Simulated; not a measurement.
# Ba2WNiO6, LDA: a self-consistent calculation at fixed positions

Program: an electronic-structure code (development build), plane waves with its own PAW datasets. The cell matches entry 1541639 of the Crystallography Open Database, at 0.995 times its volume per atom.

## Input

Lengths are in Å, energies in eV and positions fractional. Keys for the starting density, mixing and convergence are left out.

```yaml
crystal:
  lattice:
    - [0.0, 4.024842, 4.024842]
    - [4.024842, 0.0, 4.024842]
    - [4.024842, 4.024842, 0.0]
  atoms:
    - { symbol: Ba, position: [0.25, 0.25, 0.25] }
    - { symbol: Ba, position: [0.75, 0.75, 0.75] }
    - { symbol: W, position: [0.0, 0.0, 0.0] }
    - { symbol: Ni, position: [0.5, 0.5, 0.5] }
    - { symbol: O, position: [0.753, 0.247, 0.247] }
    - { symbol: O, position: [0.247, 0.753, 0.247] }
    - { symbol: O, position: [0.247, 0.753, 0.753] }
    - { symbol: O, position: [0.753, 0.247, 0.753] }
    - { symbol: O, position: [0.247, 0.247, 0.753] }
    - { symbol: O, position: [0.753, 0.753, 0.247] }
kpoints:
  mp_grid: { grid: [4, 4, 4], shift: [0.0, 0.0, 0.0] }
magnetization:
  spin_polarized: false
scf:
  occupations: { method: fermi_dirac }
  lower_state_search: "off"
hamiltonian:
  pseudopotentials: { kind: paw }
  xc: lda
basis:
  ecutwfc: 420
```

## Result

- Free energy: -30801.9991 eV per cell, -3080.1999 eV per atom (its zero depends on the PAW datasets)
- Energy extrapolated to zero smearing: -30801.9112 eV per cell
- Valence electrons: 88
- k-points at the start of the run: 8
- Spin: not polarised

Electrons near each atom are the smooth valence density's integral over a sphere (radii in Å: Ba 1.40, W 1.40, Ni 1.38, O 0.95). The spheres may overlap, only waves up to 11 Å⁻¹ are summed, and the values aren't ionic charges.

| Atom | Electrons |
|---|---|
| Ba 1 | 7.39 |
| Ba 2 | 7.39 |
| W 3 | 13.01 |
| Ni 4 | 17.86 |
| O 5 | 5.67 |
| O 6 | 5.67 |
| O 7 | 5.67 |
| O 8 | 5.67 |
| O 9 | 5.67 |
| O 10 | 5.67 |

Long-wave Fourier components of the smooth valence density, as its integral over the cell times exp(-iG·r), in electrons:

| h k l | d, Å | Re | Im |
|---|---|---|---|
| 0 0 1 | 4.647 | -4.92 | 0.00 |
| 0 1 0 | 4.647 | -4.92 | 0.00 |
| 1 0 0 | 4.647 | -4.92 | 0.00 |
| 1 1 1 | 4.647 | -4.92 | 0.00 |
| 0 1 1 | 4.025 | 24.0 | 0.00 |
| 1 0 1 | 4.025 | 24.0 | 0.00 |
| 1 1 0 | 4.025 | 24.0 | 0.00 |
| 0 1 -1 | 2.846 | 17.4 | 0.00 |
| 1 0 -1 | 2.846 | 17.4 | 0.00 |
| 1 1 2 | 2.846 | 17.4 | 0.00 |
| 1 2 1 | 2.846 | 17.4 | 0.00 |
| 1 -1 0 | 2.846 | 17.4 | 0.00 |
| 2 1 1 | 2.846 | 17.4 | 0.00 |
| 0 1 2 | 2.427 | -6.76 | 0.00 |

This state isn't known to be the ground state.
